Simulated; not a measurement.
# I2O4Sr2Tl2, a composed functional: a self-consistent calculation at fixed positions

Program: an electronic-structure code (development build), plane waves with its own PAW datasets. The cell is a known structure type with other elements put in, then strained and with its atoms displaced. It was generated, and needn't be a real material.

## Input

Lengths are in Å, energies in eV and positions fractional. Keys for the starting density, mixing and convergence are left out.

```yaml
crystal:
  lattice:
    - [5.883213, 0.027444, -0.070502]
    - [2.90998, -6.855547, -0.056828]
    - [0.068869, -0.01829, -5.647381]
  atoms:
    - { symbol: I, position: [0.745785, 0.512961, 0.740839] }
    - { symbol: I, position: [0.25541, 0.484471, 0.275929] }
    - { symbol: O, position: [0.253055, 0.985494, 0.0149] }
    - { symbol: O, position: [0.748834, 0.99831, 0.498361] }
    - { symbol: O, position: [0.769908, 0.984017, 0.002737] }
    - { symbol: O, position: [0.246415, 0.00923, 0.497528] }
    - { symbol: Sr, position: [0.414184, 0.195317, 0.728985] }
    - { symbol: Sr, position: [0.599402, 0.793712, 0.274931] }
    - { symbol: Tl, position: [0.074531, 0.863495, 0.740474] }
    - { symbol: Tl, position: [0.931316, 0.16112, 0.263845] }
kpoints:
  mp_grid: { grid: [4, 3, 3], shift: [0.0, 0.5, 0.0] }
magnetization:
  spin_polarized: false
scf:
  occupations: { method: methfessel_paxton, width: 0.2134 }
  lower_state_search: "off"
hamiltonian:
  pseudopotentials: { kind: paw }
  xc: { exchange: pbe, correlation: pbe }
basis:
  ecutwfc: 420
```

## Result

- Free energy: -47274.8868 eV per cell, -4727.4887 eV per atom (its zero depends on the PAW datasets)
- Energy extrapolated to zero smearing: -47274.8878 eV per cell
- Valence electrons: 104
- k-points at the start of the run: 19
- Spin: not polarised

Electrons near each atom are the smooth valence density's integral over a sphere (radii in Å: I 1.40, O 0.95, Sr 1.40, Tl 1.40). The spheres may overlap, only waves up to 11 Å⁻¹ are summed, and the values aren't ionic charges.

| Atom | Electrons |
|---|---|
| I 1 | 15.12 |
| I 2 | 15.12 |
| O 3 | 5.54 |
| O 4 | 5.60 |
| O 5 | 5.53 |
| O 6 | 5.62 |
| Sr 7 | 8.12 |
| Sr 8 | 8.11 |
| Tl 9 | 11.25 |
| Tl 10 | 11.16 |

Long-wave Fourier components of the smooth valence density, as its integral over the cell times exp(-iG·r), in electrons:

| h k l | d, Å | Re | Im |
|---|---|---|---|
| 0 1 0 | 6.869 | 11.2 | -0.25 |
| 0 0 1 | 5.646 | -6.90 | -0.58 |
| 1 0 0 | 5.426 | 5.86 | 0.17 |
| 1 1 0 | 5.389 | 5.04 | -1.61 |
| 0 1 1 | 4.376 | -3.16 | 2.23 |
| 0 1 -1 | 4.348 | 6.12 | 0.84 |
| 1 0 1 | 3.951 | -9.95 | 0.68 |
| 1 1 1 | 3.947 | 9.72 | -0.10 |
| 1 0 -1 | 3.874 | 11.6 | 1.38 |
| 1 1 -1 | 3.851 | -7.22 | -1.83 |
| 1 -1 0 | 3.630 | 9.77 | -0.19 |
| 1 2 0 | 3.597 | 9.66 | -0.17 |
| 0 2 0 | 3.434 | 28.2 | 1.91 |
| 1 -1 1 | 3.067 | 42.1 | -1.52 |

This state isn't known to be the ground state.
